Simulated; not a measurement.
# HoClO4Bi2, a composed functional: a self-consistent calculation at fixed positions

Program: an electronic-structure code (development build), plane waves with its own PAW datasets. The cell is strained, with displaced atoms. It was generated, and needn't be a real material.

## Input

Lengths are in Å, energies in eV and positions fractional. Keys for the starting density, mixing and convergence are left out.

```yaml
crystal:
  lattice:
    - [3.761984, -0.027519, -0.006452]
    - [-0.027519, 3.766594, -0.003846]
    - [-0.014892, -0.008876, 8.732942]
  atoms:
    - { symbol: Ho, position: [0.986431, 0.998514, 0.000242] }
    - { symbol: Cl, position: [0.001212, 0.032736, 0.477748] }
    - { symbol: O, position: [0.486837, 0.98718, 0.84999] }
    - { symbol: O, position: [0.004916, 0.516898, 0.843467] }
    - { symbol: O, position: [0.48662, 0.004233, 0.164154] }
    - { symbol: O, position: [0.004103, 0.489659, 0.164634] }
    - { symbol: Bi, position: [0.470202, 0.485745, 0.708321] }
    - { symbol: Bi, position: [0.526594, 0.493277, 0.282884] }
kpoints:
  mp_grid: { grid: [5, 5, 2], shift: [0.0, 0.0, 0.0] }
magnetization:
  spin_polarized: false
scf:
  occupations: { method: fermi_dirac }
  lower_state_search: "off"
hamiltonian:
  pseudopotentials: { kind: paw }
  xc: { exchange: slater, correlation: pbe }
basis:
  ecutwfc: 420
```

## Result

- Free energy: -38216.6689 eV per cell, -4777.0836 eV per atom (its zero depends on the PAW datasets)
- Energy extrapolated to zero smearing: -38216.2976 eV per cell
- Valence electrons: 82
- k-points at the start of the run: 26
- Spin: not polarised

Electrons near each atom are the smooth valence density's integral over a sphere (radii in Å: Ho 1.40, Cl 1.28, O 0.95, Bi 1.40). The spheres may overlap, only waves up to 11 Å⁻¹ are summed, and the values aren't ionic charges.

| Atom | Electrons |
|---|---|
| Ho 1 | 19.09 |
| Cl 2 | 6.12 |
| O 3 | 5.62 |
| O 4 | 5.64 |
| O 5 | 5.67 |
| O 6 | 5.68 |
| Bi 7 | 12.78 |
| Bi 8 | 12.98 |

Long-wave Fourier components of the smooth valence density, as the integral over the cell of the density times exp(-iG·r), in electrons:

| h k l | d, Å | Re | Im |
|---|---|---|---|
| 0 0 1 | 8.733 | 19.5 | -1.58 |
| 0 0 2 | 4.366 | -6.12 | 0.95 |
| 0 1 0 | 3.766 | 0.88 | -1.56 |
| 1 0 0 | 3.762 | 1.18 | -0.02 |
| 0 1 -1 | 3.461 | 16.1 | 2.08 |
| 1 0 -1 | 3.459 | 11.7 | 1.15 |
| 0 1 1 | 3.456 | 14.4 | 1.01 |
| 1 0 1 | 3.450 | 17.7 | 0.48 |
| 0 0 3 | 2.911 | 2.81 | 1.21 |
| 0 1 -2 | 2.855 | 30.7 | -1.39 |
| 1 0 -2 | 2.855 | 29.8 | 0.13 |
| 0 1 2 | 2.849 | 28.3 | 1.85 |
| 1 0 2 | 2.845 | 27.5 | 2.93 |
| 1 -1 0 | 2.681 | 12.4 | 0.36 |

This state isn't known to be the ground state. Spin polarisation was switched off, and a magnetic state may lie much lower.
